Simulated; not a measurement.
# Pr2Si4Os4, r2SCAN: a self-consistent calculation at fixed positions

Program: an electronic-structure code (development build), plane waves with its own PAW datasets. The cell is strained, with displaced atoms. It was generated, and needn't be a real material.

## Input

Lengths are in Å, energies in eV and positions fractional. Keys for the starting density, mixing and convergence are left out.

```yaml
crystal:
  lattice:
    - [-2.138893, 6.306951, 4.996175]
    - [4.28071, 0.005868, -0.00618]
    - [2.150629, 2.102137, -4.991007]
  atoms:
    - { symbol: Pr, position: [0.98673, 0.002992, 0.04187] }
    - { symbol: Pr, position: [0.528904, 0.060636, 0.495538] }
    - { symbol: Si, position: [0.1793, 0.303149, 0.468566] }
    - { symbol: Si, position: [0.675291, 0.388545, 0.902888] }
    - { symbol: Si, position: [0.288539, 0.560537, 0.009181] }
    - { symbol: Si, position: [0.800535, 0.716642, 0.482781] }
    - { symbol: Os, position: [0.370982, 0.191615, 0.868383] }
    - { symbol: Os, position: [0.878603, 0.28738, 0.384053] }
    - { symbol: Os, position: [0.131036, 0.810351, 0.603443] }
    - { symbol: Os, position: [0.628807, 0.783667, 0.128107] }
kpoints:
  mp_grid: { grid: [3, 5, 4], shift: [0.5, 0.5, 0.5] }
magnetization:
  spin_polarized: false
scf:
  occupations: { method: fermi_dirac }
  lower_state_search: standard
hamiltonian:
  pseudopotentials: { kind: paw }
  xc: r2scan
basis:
  ecutwfc: 500
```

## Result

- Free energy: -62044.2940 eV per cell, -6204.4294 eV per atom (its zero depends on the PAW datasets)
- Energy extrapolated to zero smearing: -62044.0036 eV per cell
- Valence electrons: 106
- k-points at the start of the run: 30
- Spin: not polarised

Electrons near each atom are the smooth valence density's integral over a sphere (radii in Å: Pr 1.40, Si 1.40, Os 1.40). The spheres may overlap, only waves up to 11 Å⁻¹ are summed, and the values aren't ionic charges.

| Atom | Electrons |
|---|---|
| Pr 1 | 10.44 |
| Pr 2 | 10.42 |
| Si 3 | 4.92 |
| Si 4 | 3.68 |
| Si 5 | 3.89 |
| Si 6 | 4.69 |
| Os 7 | 15.18 |
| Os 8 | 15.17 |
| Os 9 | 15.46 |
| Os 10 | 15.25 |

Long-wave Fourier components of the smooth valence density, as the integral over the cell of the density times exp(-iG·r), in electrons:

| h k l | d, Å | Re | Im |
|---|---|---|---|
| 1 0 0 | 7.753 | 0.67 | 2.23 |
| 0 0 1 | 5.214 | -3.07 | -2.83 |
| 1 0 -1 | 4.989 | -35.7 | 3.45 |
| 1 -1 -1 | 3.938 | 3.74 | 5.61 |
| 0 1 0 | 3.930 | 18.6 | -3.48 |
| 2 0 0 | 3.876 | 7.47 | -2.49 |
| 1 0 1 | 3.873 | 10.5 | -3.79 |
| 0 1 1 | 3.752 | 3.89 | 5.41 |
| 1 -1 0 | 3.741 | -0.70 | -5.16 |
| 2 0 -1 | 3.607 | 0.90 | 6.98 |
| 2 -1 -1 | 3.311 | 4.31 | 6.17 |
| 1 1 0 | 3.309 | -3.11 | -2.10 |
| 1 1 1 | 3.004 | -20.7 | 1.52 |
| 2 -1 0 | 2.995 | -20.6 | -1.50 |

This state isn't known to be the ground state. Spin polarisation was switched off, and a magnetic state may lie much lower.
